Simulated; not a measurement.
# Gd4Se4, PBEsol: a self-consistent calculation at fixed positions

Program: an electronic-structure code (development build), plane waves with its own PAW datasets. The cell is strained, with displaced atoms. It was generated, and needn't be a real material.

## Input

Lengths are in Å, energies in eV and positions fractional. Keys for the starting density, mixing and convergence are left out.

```yaml
crystal:
  lattice:
    - [-5.754515, 0.004122, 0.056273]
    - [-0.056273, -0.003428, 5.810864]
    - [2.901272, 5.76957, -2.936996]
  atoms:
    - { symbol: Gd, position: [0.974264, 0.026856, 0.970637] }
    - { symbol: Gd, position: [0.531105, 0.494801, 0.980499] }
    - { symbol: Gd, position: [0.753093, 0.275616, 0.513138] }
    - { symbol: Gd, position: [0.234704, 0.739713, 0.475015] }
    - { symbol: Se, position: [0.790265, 0.701592, 0.49013] }
    - { symbol: Se, position: [0.279479, 0.2923, 0.509472] }
    - { symbol: Se, position: [0.949314, 0.483184, 0.977028] }
    - { symbol: Se, position: [0.498915, 0.022286, 0.996059] }
kpoints:
  mp_grid: { grid: [4, 4, 3], shift: [0.0, 0.0, 0.0] }
magnetization:
  spin_polarized: false
scf:
  occupations: { method: fermi_dirac }
  lower_state_search: "off"
hamiltonian:
  pseudopotentials: { kind: paw }
  xc: pbesol
basis:
  ecutwfc: 420
```

## Result

- Free energy: -58595.6752 eV per cell, -7324.4594 eV per atom (its zero depends on the PAW datasets)
- Energy extrapolated to zero smearing: -58594.0510 eV per cell
- Valence electrons: 136
- k-points at the start of the run: 26
- Spin: not polarised

Electrons near each atom are the smooth valence density's integral over a sphere (radii in Å: Gd 1.40, Se 1.40). The spheres may overlap, only waves up to 11 Å⁻¹ are summed, and the values aren't ionic charges.

| Atom | Electrons |
|---|---|
| Gd 1 | 15.96 |
| Gd 2 | 16.09 |
| Gd 3 | 16.04 |
| Gd 4 | 15.98 |
| Se 5 | 15.30 |
| Se 6 | 15.24 |
| Se 7 | 15.43 |
| Se 8 | 15.17 |

Long-wave Fourier components of the smooth valence density, as its integral over the cell times exp(-iG·r), in electrons:

| h k l | d, Å | Re | Im |
|---|---|---|---|
| 0 0 1 | 5.770 | -0.22 | 5.93 |
| 0 1 -1 | 5.192 | 5.00 | -5.38 |
| 0 1 0 | 5.187 | -11.4 | -6.39 |
| 1 0 0 | 5.152 | 1.97 | 9.35 |
| 1 0 -1 | 5.146 | -0.26 | 7.50 |
| 1 1 -1 | 4.129 | -1.03 | -11.7 |
| 1 -1 0 | 4.049 | -2.47 | -11.4 |
| 1 1 0 | 3.358 | 1.20 | -0.94 |
| 1 1 -2 | 3.357 | -1.58 | -5.57 |
| 1 -1 1 | 3.317 | -0.21 | 6.50 |
| 1 -1 -1 | 3.312 | 0.43 | 1.78 |
| 0 1 -2 | 3.209 | -2.30 | -3.86 |
| 0 1 1 | 3.206 | 13.3 | -5.63 |
| 1 0 1 | 3.200 | -5.18 | 8.93 |

This state isn't known to be the ground state.
